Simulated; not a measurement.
# O7Be4Te, r2SCAN: a self-consistent calculation at fixed positions

Program: an electronic-structure code (development build), plane waves with its own PAW datasets. The cell is a slab in vacuum. It was generated, and needn't be a real material.

## Input

Lengths are in Å, energies in eV and positions fractional. Keys for the starting density, mixing and convergence are left out.

```yaml
crystal:
  lattice:
    - [5.412745, 0.0, 0.0]
    - [-2.623648, 4.55457, 0.0]
    - [0.0, 0.0, 12.774828]
  atoms:
    - { symbol: O, position: [0.006335, 0.079268, 0.2957] }
    - { symbol: O, position: [0.152675, 0.395528, 0.128844] }
    - { symbol: O, position: [0.505307, 0.589646, 0.2923] }
    - { symbol: O, position: [0.506233, 0.07511, 0.293853] }
    - { symbol: O, position: [0.147858, 0.902535, 0.128735] }
    - { symbol: O, position: [0.64351, 0.899816, 0.127062] }
    - { symbol: O, position: [0.026894, 0.597937, 0.293226] }
    - { symbol: Be, position: [0.676858, 0.914896, 0.254857] }
    - { symbol: Be, position: [0.159954, 0.90933, 0.254495] }
    - { symbol: Be, position: [0.305064, 0.722875, 0.081602] }
    - { symbol: Be, position: [0.177759, 0.419334, 0.250585] }
    - { symbol: Te, position: [0.973072, 0.046208, 0.043589] }
kpoints:
  mp_grid: { grid: [4, 4, 1], shift: [0.5, 0.0, 0.0] }
magnetization:
  spin_polarized: false
scf:
  occupations: { method: fermi_dirac }
  lower_state_search: "off"
hamiltonian:
  pseudopotentials: { kind: paw }
  xc: r2scan
basis:
  ecutwfc: 500
```

## Result

- Free energy: -11345.9381 eV per cell, -945.4948 eV per atom (its zero depends on the PAW datasets)
- Energy extrapolated to zero smearing: -11345.8575 eV per cell
- Valence electrons: 66
- k-points at the start of the run: 8
- Spin: not polarised

Electrons near each atom are the smooth valence density's integral over a sphere (radii in Å: O 0.95, Be 1.31, Te 1.40). The spheres may overlap, only waves up to 11 Å⁻¹ are summed, and the values aren't ionic charges.

| Atom | Electrons |
|---|---|
| O 1 | 5.83 |
| O 2 | 5.89 |
| O 3 | 5.57 |
| O 4 | 5.51 |
| O 5 | 5.91 |
| O 6 | 5.85 |
| O 7 | 5.61 |
| Be 8 | 4.86 |
| Be 9 | 5.09 |
| Be 10 | 3.35 |
| Be 11 | 4.81 |
| Te 12 | 14.75 |

Long-wave Fourier components of the smooth valence density, as the integral over the cell of the density times exp(-iG·r), in electrons:

| h k l | d, Å | Re | Im |
|---|---|---|---|
| 0 0 1 | 12.775 | 21.6 | -46.4 |
| 0 0 2 | 6.387 | -12.1 | -13.1 |
| 1 0 0 | 4.690 | 15.3 | -4.96 |
| 1 -1 0 | 4.616 | 10.2 | 12.8 |
| 0 1 0 | 4.555 | 17.2 | 1.88 |
| 1 0 1 | 4.403 | 8.21 | -7.30 |
| 1 0 -1 | 4.403 | 17.5 | 3.99 |
| 1 -1 1 | 4.341 | 16.5 | 6.42 |
| 1 -1 -1 | 4.341 | 2.74 | 11.4 |
| 0 1 1 | 4.290 | 16.4 | -8.03 |
| 0 1 -1 | 4.290 | 10.3 | 6.72 |
| 0 0 3 | 4.258 | 11.7 | -2.83 |
| 1 0 2 | 3.780 | 4.96 | -5.01 |
| 1 0 -2 | 3.780 | 12.1 | 10.6 |

This state isn't known to be the ground state.
